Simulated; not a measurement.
# Tl3Lu, r2SCAN: a self-consistent calculation at fixed positions

Program: an electronic-structure code (development build), plane waves with its own PAW datasets. The cell is a known structure type with other elements put in, at an estimated volume. It was generated, and needn't be a real material.

## Input

Lengths are in Å, energies in eV and positions fractional. Keys for the starting density, mixing and convergence are left out.

```yaml
crystal:
  lattice:
    - [4.650077, 0.0, 0.0]
    - [0.0, 4.650077, 0.0]
    - [0.0, 0.0, 4.650077]
  atoms:
    - { symbol: Tl, position: [0.0, 0.5, 0.5] }
    - { symbol: Tl, position: [0.5, 0.0, 0.5] }
    - { symbol: Tl, position: [0.5, 0.5, 0.0] }
    - { symbol: Lu, position: [0.0, 0.0, 0.0] }
kpoints:
  mp_grid: { grid: [4, 4, 4], shift: [0.5, 0.5, 0.5] }
magnetization:
  spin_polarized: false
scf:
  occupations: { method: fermi_dirac }
  lower_state_search: "off"
hamiltonian:
  pseudopotentials: { kind: paw }
  xc: r2scan
basis:
  ecutwfc: 500
```

## Result

- Free energy: -49119.9981 eV per cell, -12279.9995 eV per atom (its zero depends on the PAW datasets)
- Energy extrapolated to zero smearing: -49119.9511 eV per cell
- Valence electrons: 64
- k-points at the start of the run: 4
- Spin: not polarised

Electrons near each atom are the smooth valence density's integral over a sphere (radii in Å: Tl 1.40, Lu 1.40). The spheres may overlap, only waves up to 11 Å⁻¹ are summed, and the values aren't ionic charges.

| Atom | Electrons |
|---|---|
| Tl 1 | 11.37 |
| Tl 2 | 11.37 |
| Tl 3 | 11.37 |
| Lu 4 | 22.76 |

Long-wave Fourier components of the smooth valence density, as its integral over the cell times exp(-iG·r), in electrons:

| h k l | d, Å | Re | Im |
|---|---|---|---|
| 0 0 1 | 4.650 | 11.1 | 0.00 |
| 0 1 0 | 4.650 | 11.1 | 0.00 |
| 1 0 0 | 4.650 | 11.1 | 0.00 |
| 0 1 1 | 3.288 | 10.3 | 0.00 |
| 0 1 -1 | 3.288 | 10.3 | 0.00 |
| 1 0 1 | 3.288 | 10.3 | 0.00 |
| 1 0 -1 | 3.288 | 10.3 | 0.00 |
| 1 1 0 | 3.288 | 10.3 | 0.00 |
| 1 -1 0 | 3.288 | 10.3 | 0.00 |
| 1 1 1 | 2.685 | 34.1 | 0.00 |
| 1 1 -1 | 2.685 | 34.1 | 0.00 |
| 1 -1 1 | 2.685 | 34.1 | 0.00 |
| 1 -1 -1 | 2.685 | 34.1 | 0.00 |
| 0 0 2 | 2.325 | 29.2 | 0.00 |

This state isn't known to be the ground state.
